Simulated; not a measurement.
# Au2Pt2Mg2, HSE06: a self-consistent calculation at fixed positions

Program: an electronic-structure code (development build), plane waves with its own PAW datasets. The cell is a known structure type with other elements put in, at an estimated volume. It was generated, and needn't be a real material.

## Input

Lengths are in Å, energies in eV and positions fractional. Keys for the starting density, mixing and convergence are left out.

```yaml
crystal:
  lattice:
    - [3.961801, 0.0, 0.0]
    - [0.0, 3.961801, 0.0]
    - [0.0, 0.0, 6.239261]
  atoms:
    - { symbol: Au, position: [0.0, 0.0, 0.0] }
    - { symbol: Au, position: [0.5, 0.5, 0.0] }
    - { symbol: Pt, position: [0.5, 0.0, 0.665] }
    - { symbol: Pt, position: [0.0, 0.5, 0.335] }
    - { symbol: Mg, position: [0.5, 0.0, 0.25] }
    - { symbol: Mg, position: [0.0, 0.5, 0.75] }
kpoints:
  mp_grid: { grid: [3, 3, 2], shift: [0, 0, 0] }
magnetization:
  spin_polarized: false
scf:
  occupations: { method: gaussian, width: 0.1318 }
hamiltonian:
  pseudopotentials: { kind: paw }
  xc: hse06
basis:
  ecutwfc: 420
```

## Result

The hybrid ran on the mesh above. Its free energy and density were then corrected to a 5×5×3 mesh, by adding the change that a PBE run showed between the two meshes.

- Free energy: -55204.1016 eV per cell, -9200.6836 eV per atom (its zero depends on the PAW datasets)
- Valence electrons: 94
- k-points at the start of the run: 6
- Spin: not polarised

Electrons near each atom are the smooth valence density's integral over a sphere (radii in Å: Au 1.40, Pt 1.40, Mg 1.40). The spheres may overlap, only waves up to 11 Å⁻¹ are summed, and the values aren't ionic charges.

| Atom | Electrons |
|---|---|
| Au 1 | 18.18 |
| Au 2 | 18.18 |
| Pt 3 | 16.92 |
| Pt 4 | 16.92 |
| Mg 5 | 9.53 |
| Mg 6 | 9.53 |

Long-wave Fourier components of the smooth valence density, as its integral over the cell times exp(-iG·r), in electrons:

| h k l | d, Å | Re | Im |
|---|---|---|---|
| 0 0 1 | 6.239 | 17.4 | 0.00 |
| 0 1 1 | 3.345 | 0.00 | 5.70 |
| 0 1 -1 | 3.345 | 0.00 | -5.70 |
| 1 0 1 | 3.345 | 0.00 | -5.70 |
| 1 0 -1 | 3.345 | 0.00 | 5.70 |
| 0 0 2 | 3.120 | -1.13 | 0.00 |
| 1 1 0 | 2.801 | -12.1 | 0.00 |
| 1 -1 0 | 2.801 | -12.1 | 0.00 |
| 1 1 1 | 2.556 | 29.2 | 0.00 |
| 1 1 -1 | 2.556 | 29.2 | 0.00 |
| 1 -1 1 | 2.556 | 29.2 | 0.00 |
| 1 -1 -1 | 2.556 | 29.2 | 0.00 |
| 0 1 2 | 2.451 | 0.00 | -15.3 |
| 0 1 -2 | 2.451 | 0.00 | 15.3 |

This state isn't known to be the ground state.
